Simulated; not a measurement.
# Cl8Pa2, PBE: a self-consistent calculation at fixed positions

Program: an electronic-structure code (development build), plane waves with its own PAW datasets. The cell is a known structure type with other elements put in, at an estimated volume. It was generated, and needn't be a real material.

## Input

Lengths are in Å, energies in eV and positions fractional. Keys for the starting density, mixing and convergence are left out.

```yaml
crystal:
  lattice:
    - [-4.274504, 4.274504, 3.854513]
    - [4.274504, -4.274504, 3.854513]
    - [4.274504, 4.274504, -3.854513]
  atoms:
    - { symbol: Cl, position: [0.361, 0.804, 0.557] }
    - { symbol: Cl, position: [0.804, 0.747, 0.443] }
    - { symbol: Cl, position: [0.747, 0.804, 0.943] }
    - { symbol: Cl, position: [0.804, 0.361, 0.057] }
    - { symbol: Cl, position: [0.639, 0.196, 0.443] }
    - { symbol: Cl, position: [0.196, 0.639, 0.943] }
    - { symbol: Cl, position: [0.253, 0.196, 0.057] }
    - { symbol: Cl, position: [0.196, 0.253, 0.557] }
    - { symbol: Pa, position: [0.125, 0.875, 0.25] }
    - { symbol: Pa, position: [0.875, 0.125, 0.75] }
kpoints:
  mp_grid: { grid: [3, 3, 3], shift: [0.5, 0.5, 0.5] }
magnetization:
  spin_polarized: false
scf:
  occupations: { method: fermi_dirac, width: 0.1241 }
  lower_state_search: "off"
hamiltonian:
  pseudopotentials: { kind: paw }
  xc: pbe
basis:
  ecutwfc: 420
```

## Result

- Free energy: -35950.3635 eV per cell, -3595.0363 eV per atom (its zero depends on the PAW datasets)
- Energy extrapolated to zero smearing: -35949.9773 eV per cell
- Valence electrons: 82
- k-points at the start of the run: 6
- Spin: not polarised

Electrons near each atom are the smooth valence density's integral over a sphere (radii in Å: Cl 1.28, Pa 1.40). The spheres may overlap, only waves up to 11 Å⁻¹ are summed, and the values aren't ionic charges.

| Atom | Electrons |
|---|---|
| Cl 1 | 6.23 |
| Cl 2 | 6.23 |
| Cl 3 | 6.23 |
| Cl 4 | 6.23 |
| Cl 5 | 6.23 |
| Cl 6 | 6.23 |
| Cl 7 | 6.23 |
| Cl 8 | 6.23 |
| Pa 9 | 9.58 |
| Pa 10 | 9.58 |

Long-wave Fourier components of the smooth valence density, as its integral over the cell times exp(-iG·r), in electrons:

| h k l | d, Å | Re | Im |
|---|---|---|---|
| 0 1 0 | 5.725 | 13.2 | 0.00 |
| 0 1 -1 | 5.725 | -13.2 | 0.00 |
| 1 0 0 | 5.725 | 13.2 | 0.00 |
| 1 0 -1 | 5.725 | 13.2 | 0.00 |
| 1 -1 1 | 4.274 | -19.5 | 0.00 |
| 1 -1 -1 | 4.274 | 19.5 | 0.00 |
| 1 -2 0 | 3.425 | 1.49 | 0.00 |
| 0 1 1 | 3.425 | -1.49 | 0.00 |
| 0 1 -2 | 3.425 | 1.49 | 0.00 |
| 1 0 1 | 3.425 | 1.49 | 0.00 |
| 1 0 -2 | 3.425 | 1.49 | 0.00 |
| 1 -2 1 | 3.425 | 1.49 | 0.00 |
| 2 -1 0 | 3.425 | 1.49 | 0.00 |
| 2 -1 -1 | 3.425 | -1.49 | 0.00 |

This state isn't known to be the ground state.
